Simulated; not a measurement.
# Cu2Pb2Te2, PBE: a self-consistent calculation at fixed positions

Program: an electronic-structure code (development build), plane waves with its own PAW datasets. The cell is a known structure type with other elements put in, at an estimated volume. It was generated, and needn't be a real material.

## Input

Lengths are in Å, energies in eV and positions fractional. Keys for the starting density, mixing and convergence are left out.

```yaml
crystal:
  lattice:
    - [2.14666, 3.718121, 0.0]
    - [-2.14666, 3.718121, 0.0]
    - [0.0, 0.0, 9.578146]
  atoms:
    - { symbol: Cu, position: [0.3333, 0.3334, 0.75] }
    - { symbol: Cu, position: [0.6666, 0.6667, 0.25] }
    - { symbol: Pb, position: [0.0, 0.0, 0.0] }
    - { symbol: Pb, position: [0.0, 0.0, 0.5] }
    - { symbol: Te, position: [0.3333, 0.3334, 0.25] }
    - { symbol: Te, position: [0.6666, 0.6667, 0.75] }
kpoints:
  mp_grid: { grid: [5, 5, 2], shift: [0.0, 0.0, 0.5] }
magnetization:
  spin_polarized: false
scf:
  occupations: { method: fermi_dirac }
  lower_state_search: "off"
hamiltonian:
  pseudopotentials: { kind: paw }
  xc: pbe
basis:
  ecutwfc: 420
```

## Result

- Free energy: -51022.6734 eV per cell, -8503.7789 eV per atom (its zero depends on the PAW datasets)
- Energy extrapolated to zero smearing: -51022.6177 eV per cell
- Valence electrons: 98
- k-points at the start of the run: 9
- Spin: not polarised

Electrons near each atom are the smooth valence density's integral over a sphere (radii in Å: Cu 1.40, Pb 1.40, Te 1.40). The spheres may overlap, only waves up to 11 Å⁻¹ are summed, and the values aren't ionic charges.

| Atom | Electrons |
|---|---|
| Cu 1 | 18.66 |
| Cu 2 | 18.66 |
| Pb 3 | 11.82 |
| Pb 4 | 11.82 |
| Te 5 | 14.27 |
| Te 6 | 14.27 |

Long-wave Fourier components of the smooth valence density, as its integral over the cell times exp(-iG·r), in electrons:

| h k l | d, Å | Re | Im |
|---|---|---|---|
| 0 0 2 | 4.789 | -38.0 | 0.00 |
| 0 1 0 | 3.718 | -8.93 | 0.01 |
| 1 0 0 | 3.718 | -8.93 | -0.01 |
| 1 1 0 | 3.718 | -8.92 | 0.00 |
| 0 1 1 | 3.466 | 8.54 | 0.00 |
| 0 1 -1 | 3.466 | -8.54 | 0.00 |
| 1 0 1 | 3.466 | 8.54 | 0.00 |
| 1 0 -1 | 3.466 | -8.54 | 0.00 |
| 1 1 1 | 3.466 | -8.55 | 0.00 |
| 1 1 -1 | 3.466 | 8.55 | 0.00 |
| 0 1 2 | 2.937 | 38.2 | -0.01 |
| 0 1 -2 | 2.937 | 38.2 | -0.01 |
| 1 0 2 | 2.937 | 38.2 | 0.01 |
| 1 0 -2 | 2.937 | 38.2 | 0.01 |

This state isn't known to be the ground state.
